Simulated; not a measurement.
# O, PBE: a self-consistent calculation at fixed positions

Program: an electronic-structure code (development build), plane waves with its own PAW datasets. The system is an isolated atom, molecule or cluster in a periodic box.

## Input

Lengths are in Å, energies in eV and positions fractional. Keys for the starting density, mixing and convergence are left out.

```yaml
crystal:
  lattice:
    - [8.959961, 0.0, 0.0]
    - [0.0, 8.156535, 0.0]
    - [0.0, 0.0, 6.670967]
  atoms:
    - { symbol: O, position: [0.240343, 0.405565, 0.202902] }
kpoints:
  mp_grid: { grid: [1, 1, 1], shift: [0.0, 0.0, 0.0] }
magnetization:
  spin_polarized: false
scf:
  occupations: { method: fermi_dirac }
  lower_state_search: "off"
hamiltonian:
  pseudopotentials: { kind: paw }
  xc: pbe
basis:
  ecutwfc: 420
```

## Result

- Free energy: -560.3376 eV per cell, -560.3376 eV per atom (its zero depends on the PAW datasets)
- Energy extrapolated to zero smearing: -560.1467 eV per cell
- Valence electrons: 6
- k-points at the start of the run: 1
- Spin: not polarised

Electrons near each atom are the smooth valence density's integral over a sphere (radii in Å: O 0.95). The spheres may overlap, only waves up to 11 Å⁻¹ are summed, and the values aren't ionic charges.

| Atom | Electrons |
|---|---|
| O 1 | 5.00 |

Long-wave Fourier components of the smooth valence density, as its integral over the cell times exp(-iG·r), in electrons:

| h k l | d, Å | Re | Im |
|---|---|---|---|
| 1 0 0 | 8.960 | 0.35 | -5.73 |
| 0 1 0 | 8.156 | -4.72 | -3.18 |
| 0 0 1 | 6.671 | 1.62 | -5.30 |
| 1 1 0 | 6.032 | -3.32 | 4.33 |
| 1 -1 0 | 6.032 | 2.77 | 4.69 |
| 1 0 1 | 5.351 | -4.98 | -1.85 |
| 1 0 -1 | 5.351 | 5.17 | -1.24 |
| 0 1 1 | 5.164 | -4.09 | 3.32 |
| 0 1 -1 | 5.164 | 1.54 | -5.04 |
| 2 0 0 | 4.480 | -5.02 | -0.61 |
| 1 1 1 | 4.474 | 2.94 | 4.11 |
| 1 1 -1 | 4.474 | -4.73 | -1.77 |
| 1 -1 1 | 4.474 | 4.91 | -1.19 |
| 1 -1 -1 | 4.474 | -3.42 | 3.73 |

This state isn't known to be the ground state.
